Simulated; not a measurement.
# Ge2O8Cd2Ho4, r2SCAN: a self-consistent calculation at fixed positions

Program: an electronic-structure code (development build), plane waves with its own PAW datasets. The cell is a known structure type with other elements put in, at an estimated volume. It was generated, and needn't be a real material.

## Input

Lengths are in Å, energies in eV and positions fractional. Keys for the starting density, mixing and convergence are left out.

```yaml
crystal:
  lattice:
    - [7.303893, 0.0, 0.0]
    - [0.0, 6.016911, 0.0]
    - [0.0, 0.0, 5.642917]
  atoms:
    - { symbol: Ge, position: [0.5, 0.187, 0.001] }
    - { symbol: Ge, position: [0.0, 0.813, 0.501] }
    - { symbol: O, position: [0.5, 0.194, 0.38] }
    - { symbol: O, position: [0.0, 0.806, 0.88] }
    - { symbol: O, position: [0.286, 0.34, 0.893] }
    - { symbol: O, position: [0.214, 0.66, 0.393] }
    - { symbol: O, position: [0.714, 0.34, 0.893] }
    - { symbol: O, position: [0.786, 0.66, 0.393] }
    - { symbol: Cd, position: [0.0, 0.179, 0.0] }
    - { symbol: Cd, position: [0.5, 0.821, 0.5] }
    - { symbol: Ho, position: [0.259, 0.333, 0.51] }
    - { symbol: Ho, position: [0.241, 0.667, 0.01] }
    - { symbol: Ho, position: [0.741, 0.333, 0.51] }
    - { symbol: Ho, position: [0.759, 0.667, 0.01] }
    - { symbol: O, position: [0.0, 0.16, 0.441] }
    - { symbol: O, position: [0.5, 0.84, 0.941] }
kpoints:
  mp_grid: { grid: [3, 3, 3], shift: [0.0, 0.5, 0.0] }
magnetization:
  spin_polarized: false
scf:
  occupations: { method: fermi_dirac }
  lower_state_search: standard
hamiltonian:
  pseudopotentials: { kind: paw }
  xc: r2scan
basis:
  ecutwfc: 500
```

## Result

- Free energy: -75011.6379 eV per cell, -4688.2274 eV per atom (its zero depends on the PAW datasets)
- Energy extrapolated to zero smearing: -75010.9420 eV per cell
- Valence electrons: 200
- k-points at the start of the run: 8
- Spin: not polarised

Electrons near each atom are the smooth valence density's integral over a sphere (radii in Å: Ge 1.40, O 0.95, Cd 1.40, Ho 1.40). The spheres may overlap, only waves up to 11 Å⁻¹ are summed, and the values aren't ionic charges.

| Atom | Electrons |
|---|---|
| Ge 1 | 13.29 |
| Ge 2 | 13.29 |
| O 3 | 5.77 |
| O 4 | 5.77 |
| O 5 | 5.80 |
| O 6 | 5.80 |
| O 7 | 5.80 |
| O 8 | 5.80 |
| Cd 9 | 18.66 |
| Cd 10 | 18.66 |
| Ho 11 | 19.36 |
| Ho 12 | 19.36 |
| Ho 13 | 19.36 |
| Ho 14 | 19.36 |
| O 15 | 5.70 |
| O 16 | 5.70 |

Long-wave Fourier components of the smooth valence density, as its integral over the cell times exp(-iG·r), in electrons:

| h k l | d, Å | Re | Im |
|---|---|---|---|
| 0 1 0 | 6.017 | -13.9 | 0.00 |
| 1 1 0 | 4.644 | 0.00 | -0.32 |
| 1 -1 0 | 4.644 | 0.00 | 0.32 |
| 1 0 1 | 4.465 | 7.83 | 0.32 |
| 1 0 -1 | 4.465 | 7.83 | -0.32 |
| 0 1 1 | 4.116 | 4.44 | 8.54 |
| 0 1 -1 | 4.116 | -4.44 | 8.54 |
| 2 0 0 | 3.652 | -7.25 | 0.00 |
| 1 1 1 | 3.586 | 2.35 | 2.09 |
| 1 1 -1 | 3.586 | 2.35 | -2.09 |
| 1 -1 1 | 3.586 | 2.35 | 2.09 |
| 1 -1 -1 | 3.586 | 2.35 | -2.09 |
| 2 1 0 | 3.122 | 64.4 | 0.00 |
| 2 -1 0 | 3.122 | 64.4 | 0.00 |

This state isn't known to be the ground state.
